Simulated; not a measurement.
# O4Rb2Ru2, PBE +U with spin-orbit coupling: a self-consistent calculation at fixed positions

Program: an electronic-structure code (development build), plane waves with its own PAW datasets. The cell is a known structure type with other elements put in, then strained and with its atoms displaced. It was generated, and needn't be a real material.

## Input

Lengths are in Å, energies in eV and positions fractional. Keys for the starting density, mixing and convergence are left out.

```yaml
crystal:
  lattice:
    - [4.041675, 0.013462, 0.013719]
    - [0.013462, 4.09246, 0.038119]
    - [0.028468, 0.079098, 8.145736]
  atoms:
    - { symbol: O, position: [0.744818, 0.240866, 0.000822] }
    - { symbol: O, position: [0.248738, 0.759728, 0.999669] }
    - { symbol: Rb, position: [0.251468, 0.257802, 0.66084] }
    - { symbol: Rb, position: [0.736292, 0.746936, 0.337245] }
    - { symbol: Ru, position: [0.238423, 0.245853, 0.075727], spin: 2, spin_axis: [0.00349, 0.00971, 0.99995] }
    - { symbol: Ru, position: [0.766248, 0.753751, 0.924054], spin: 2, spin_axis: [0.00349, 0.00971, 0.99995] }
    - { symbol: O, position: [0.257565, 0.256034, 0.32233] }
    - { symbol: O, position: [0.742875, 0.732949, 0.682552] }
kpoints:
  mp_grid: { grid: [5, 5, 3], shift: [0.0, 0.0, 0.5] }
magnetization:
  noncollinear: true
  spin_orbit: true
scf:
  occupations: { method: fermi_dirac }
hamiltonian:
  pseudopotentials: { kind: paw_fr }
  xc: pbe
  hubbard:
    sites: [{ species: Ru, l: d, u_eff: 2.88 }]
    projectors: all-electron-ortho-atomic
basis:
  ecutwfc: 420
```

## Result

- Free energy: -20557.2109 eV per cell, -2569.6514 eV per atom (its zero depends on the PAW datasets)
- Energy extrapolated to zero smearing: -20557.2008 eV per cell
- Valence electrons: 74
- k-points at the start of the run: 75
- Spin: spinor wavefunctions
- Total spin moment of the cell: about (0.3, 0.2, 3.7) μB

Electrons near each atom are the smooth valence density's integral over a sphere (radii in Å: O 0.95, Rb 1.40, Ru 1.40). The spheres may overlap, only waves up to 11 Å⁻¹ are summed, and the values aren't ionic charges. The spin moments are the program's own, under a smooth weight round each atom that overlaps its neighbours', so an atom can show some of a neighbour's spin and they needn't add up to the total.

| Atom | Electrons | Spin moment (x, y, z), μB |
|---|---|---|
| O 1 | 5.67 | 0.02, 0.02, 0.22 |
| O 2 | 5.67 | 0.02, 0.01, 0.21 |
| Rb 3 | 7.51 | 0.00, 0.00, 0.01 |
| Rb 4 | 7.51 | 0.00, 0.00, 0.01 |
| Ru 5 | 15.12 | 0.06, 0.06, 1.20 |
| Ru 6 | 15.17 | 0.13, 0.07, 1.14 |
| O 7 | 5.54 | 0.02, 0.02, 0.42 |
| O 8 | 5.56 | 0.05, 0.02, 0.41 |

Eigenvalues of the Hubbard occupation matrices (spin and orbital together):

- Ru 5 4d: 0.28 0.31 0.36 0.38 0.40 0.96 0.98 0.98 0.98 0.99
- Ru 6 4d: 0.27 0.32 0.37 0.38 0.40 0.95 0.97 0.98 0.98 0.99

Long-wave Fourier components of the smooth valence density, as its integral over the cell times exp(-iG·r), in electrons:

| h k l | d, Å | Re | Im |
|---|---|---|---|
| 0 0 1 | 8.145 | 24.4 | 0.02 |
| 0 1 0 | 4.092 | 0.05 | -0.03 |
| 0 0 2 | 4.072 | 12.1 | 0.14 |
| 1 0 0 | 4.042 | 0.91 | -0.06 |
| 0 1 1 | 3.684 | -8.96 | -0.27 |
| 1 0 1 | 3.630 | -8.38 | 0.67 |
| 0 1 -1 | 3.629 | 12.0 | 0.65 |
| 1 0 -1 | 3.611 | 12.4 | -0.33 |
| 0 1 2 | 2.914 | -14.4 | 0.01 |
| 1 1 0 | 2.885 | -26.3 | -0.07 |
| 1 0 2 | 2.878 | -14.0 | -0.37 |
| 1 -1 0 | 2.866 | 26.2 | -0.39 |
| 0 1 -2 | 2.859 | 16.6 | -0.60 |
| 1 0 -2 | 2.859 | 16.4 | -0.27 |

This state isn't known to be the ground state.
